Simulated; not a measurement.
# Na3Sb, a composed functional with spin-orbit coupling: a self-consistent calculation at fixed positions

Program: an electronic-structure code (development build), plane waves with its own PAW datasets. The cell is a known structure type with other elements put in, at an estimated volume. It was generated, and needn't be a real material.

## Input

Lengths are in Å, energies in eV and positions fractional. Keys for the starting density, mixing and convergence are left out.

```yaml
crystal:
  lattice:
    - [4.434087, 0.0, 0.0]
    - [0.0, 4.434087, 0.0]
    - [0.0, 0.0, 4.434087]
  atoms:
    - { symbol: Na, position: [0.0, 0.5, 0.5] }
    - { symbol: Na, position: [0.5, 0.0, 0.5] }
    - { symbol: Na, position: [0.5, 0.5, 0.0] }
    - { symbol: Sb, position: [0.0, 0.0, 0.0] }
kpoints:
  mp_grid: { grid: [2, 2, 2], shift: [0, 0, 0] }
magnetization:
  noncollinear: true
  spin_orbit: true
scf:
  occupations: { method: cold, width: 0.2497 }
hamiltonian:
  pseudopotentials: { kind: paw_fr }
  xc:
    exchange: pbe
    correlation: pbe
    exx: [{ coeff: 0.395, omega: 0.883 }, { coeff: 0.133 }]
basis:
  ecutwfc: 420
```

## Result

The hybrid ran on the mesh above. Its free energy and density were then corrected to a 4×4×4 mesh, by adding the change that a PBE run showed between the two meshes.

- Free energy: -10945.7962 eV per cell, -2736.4490 eV per atom (its zero depends on the PAW datasets)
- Valence electrons: 42
- k-points at the start of the run: 4
- Spin: spinor wavefunctions, with every site's spin moment under 0.01 μB

Electrons near each atom are the smooth valence density's integral over a sphere (radii in Å: Na 1.40, Sb 1.40). The spheres may overlap, only waves up to 11 Å⁻¹ are summed, and the values aren't ionic charges.

| Atom | Electrons |
|---|---|
| Na 1 | 8.39 |
| Na 2 | 8.39 |
| Na 3 | 8.39 |
| Sb 4 | 13.21 |

Long-wave Fourier components of the smooth valence density, as its integral over the cell times exp(-iG·r), in electrons:

| h k l | d, Å | Re | Im |
|---|---|---|---|
| 0 0 1 | 4.434 | 4.23 | 0.00 |
| 0 1 0 | 4.434 | 4.23 | 0.00 |
| 1 0 0 | 4.434 | 4.23 | 0.00 |
| 0 1 1 | 3.135 | 2.32 | 0.00 |
| 0 1 -1 | 3.135 | 2.32 | 0.00 |
| 1 0 1 | 3.135 | 2.32 | 0.00 |
| 1 0 -1 | 3.135 | 2.32 | 0.00 |
| 1 1 0 | 3.135 | 2.32 | 0.00 |
| 1 -1 0 | 3.135 | 2.32 | 0.00 |
| 1 1 1 | 2.560 | 26.2 | 0.00 |
| 1 1 -1 | 2.560 | 26.2 | 0.00 |
| 1 -1 1 | 2.560 | 26.2 | 0.00 |
| 1 -1 -1 | 2.560 | 26.2 | 0.00 |
| 0 0 2 | 2.217 | 23.6 | 0.00 |

A later search on this cell and these settings reached a state 26 meV per atom lower, so the state above isn't the ground state.
